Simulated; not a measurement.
# Si, ωPBEh: a self-consistent calculation at fixed positions

Program: an electronic-structure code (development build), plane waves with its own PAW datasets. The system is an isolated atom, molecule or cluster in a periodic box.

## Input

Lengths are in Å, energies in eV and positions fractional. Keys for the starting density, mixing and convergence are left out.

```yaml
crystal:
  lattice:
    - [9.552581, 0.0, 0.0]
    - [0.0, 9.552581, 0.0]
    - [0.0, 0.0, 9.552581]
  atoms:
    - { symbol: Si, position: [0.5, 0.5, 0.5], spin: 2.0 }
kpoints:
  mp_grid: { grid: [1, 1, 1], shift: [0, 0, 0] }
magnetization:
  spin_polarized: true
scf:
  occupations: { method: fermi_dirac }
hamiltonian:
  pseudopotentials: { kind: paw }
  xc: wpbeh
basis:
  ecutwfc: 420
```

## Result

- Free energy: -632.3374 eV per cell, -632.3374 eV per atom (its zero depends on the PAW datasets)
- Energy extrapolated to zero smearing: -632.3365 eV per cell
- Valence electrons: 4
- k-points at the start of the run: 1
- Spin: collinear
- Total spin moment of the cell: about 2.0 μB

Electrons near each atom are the smooth valence density's integral over a sphere (radii in Å: Si 1.40). The spheres may overlap, only waves up to 11 Å⁻¹ are summed, and the values aren't ionic charges. The spin moments are the program's own, from other spheres that don't overlap.

| Atom | Electrons | Spin moment, μB |
|---|---|---|
| Si 1 | 2.57 | 2.00 |

Long-wave Fourier components of the smooth valence density, as its integral over the cell times exp(-iG·r), in electrons:

| h k l | d, Å | Re | Im |
|---|---|---|---|
| 0 0 1 | 9.553 | -3.48 | 0.00 |
| 0 1 0 | 9.553 | -3.46 | 0.00 |
| 1 0 0 | 9.553 | -3.45 | 0.00 |
| 0 1 1 | 6.755 | 2.91 | 0.00 |
| 0 1 -1 | 6.755 | 3.13 | 0.00 |
| 1 0 1 | 6.755 | 2.91 | 0.00 |
| 1 0 -1 | 6.755 | 3.13 | 0.00 |
| 1 1 0 | 6.755 | 3.08 | 0.00 |
| 1 -1 0 | 6.755 | 2.90 | 0.00 |
| 1 1 1 | 5.515 | -2.50 | 0.00 |
| 1 1 -1 | 5.515 | -2.89 | 0.00 |
| 1 -1 1 | 5.515 | -2.54 | 0.00 |
| 1 -1 -1 | 5.515 | -2.54 | 0.00 |
| 0 0 2 | 4.776 | 2.33 | 0.00 |

This state isn't known to be the ground state.
